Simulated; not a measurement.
# Cu2Bi4S7K2, PBEsol: a self-consistent calculation at fixed positions

Program: an electronic-structure code (development build), plane waves with its own PAW datasets. The cell is a crystal's, with a point defect. It was generated, and needn't be a real material.

## Input

Lengths are in Å, energies in eV and positions fractional. Keys for the starting density, mixing and convergence are left out.

```yaml
crystal:
  lattice:
    - [4.173824, 0.097035, 0.058413]
    - [1.921023, -6.679397, -0.070429]
    - [-0.206816, -0.206348, -13.922653]
  atoms:
    - { symbol: Cu, position: [0.192385, 0.694469, 0.527273] }
    - { symbol: Cu, position: [0.87541, 0.318544, 0.023419] }
    - { symbol: Bi, position: [0.363561, 0.251441, 0.820128] }
    - { symbol: Bi, position: [0.654504, 0.753861, 0.328237] }
    - { symbol: S, position: [0.239697, 0.506703, 0.37648] }
    - { symbol: S, position: [0.744194, 0.505837, 0.859357] }
    - { symbol: S, position: [0.747173, 0.546679, 0.139317] }
    - { symbol: Bi, position: [0.664054, 0.684039, 0.716529] }
    - { symbol: Bi, position: [0.330404, 0.303546, 0.208571] }
    - { symbol: S, position: [0.996685, 0.952529, 0.773192] }
    - { symbol: S, position: [0.006236, 0.016151, 0.283557] }
    - { symbol: K, position: [0.07323, 0.785025, 0.989884] }
    - { symbol: K, position: [0.864216, 0.239219, 0.485554] }
    - { symbol: S, position: [0.430944, 0.125085, 0.988639] }
    - { symbol: S, position: [0.567314, 0.864693, 0.496861] }
kpoints:
  mp_grid: { grid: [5, 3, 2], shift: [0.0, 0.5, 0.5] }
magnetization:
  spin_polarized: false
scf:
  occupations: { method: gaussian, width: 0.0248 }
  lower_state_search: "off"
hamiltonian:
  pseudopotentials: { kind: paw }
  xc: pbesol
basis:
  ecutwfc: 420
```

## Result

- Free energy: -71377.1120 eV per cell, -4758.4741 eV per atom (its zero depends on the PAW datasets)
- Energy extrapolated to zero smearing: -71377.1108 eV per cell
- Valence electrons: 158
- k-points at the start of the run: 15
- Spin: not polarised

Electrons near each atom are the smooth valence density's integral over a sphere (radii in Å: Cu 1.40, Bi 1.40, S 1.32, K 1.40). The spheres may overlap, only waves up to 11 Å⁻¹ are summed, and the values aren't ionic charges.

| Atom | Electrons |
|---|---|
| Cu 1 | 18.40 |
| Cu 2 | 18.48 |
| Bi 3 | 12.72 |
| Bi 4 | 12.75 |
| S 5 | 5.34 |
| S 6 | 5.50 |
| S 7 | 5.29 |
| Bi 8 | 12.86 |
| Bi 9 | 12.62 |
| S 10 | 5.18 |
| S 11 | 5.23 |
| K 12 | 7.84 |
| K 13 | 7.83 |
| S 14 | 5.33 |
| S 15 | 5.37 |

Long-wave Fourier components of the smooth valence density, as its integral over the cell times exp(-iG·r), in electrons:

| h k l | d, Å | Re | Im |
|---|---|---|---|
| 0 0 1 | 13.914 | 2.99 | -2.92 |
| 0 0 2 | 6.957 | 9.72 | 9.90 |
| 0 1 0 | 6.720 | -18.6 | 3.25 |
| 0 1 1 | 6.120 | -10.3 | -37.9 |
| 0 1 -1 | 5.985 | 4.01 | -42.0 |
| 0 1 2 | 4.904 | -2.85 | 7.26 |
| 0 1 -2 | 4.766 | -4.21 | -7.19 |
| 0 0 3 | 4.638 | -4.08 | -5.26 |
| 1 0 0 | 4.036 | 5.43 | 2.46 |
| 1 1 0 | 3.930 | -2.24 | -6.30 |
| 1 0 -1 | 3.914 | 6.88 | 14.4 |
| 0 1 3 | 3.869 | 0.90 | 13.7 |
| 1 0 1 | 3.840 | 5.83 | 9.70 |
| 1 1 -1 | 3.799 | -8.66 | -14.9 |

This state isn't known to be the ground state.
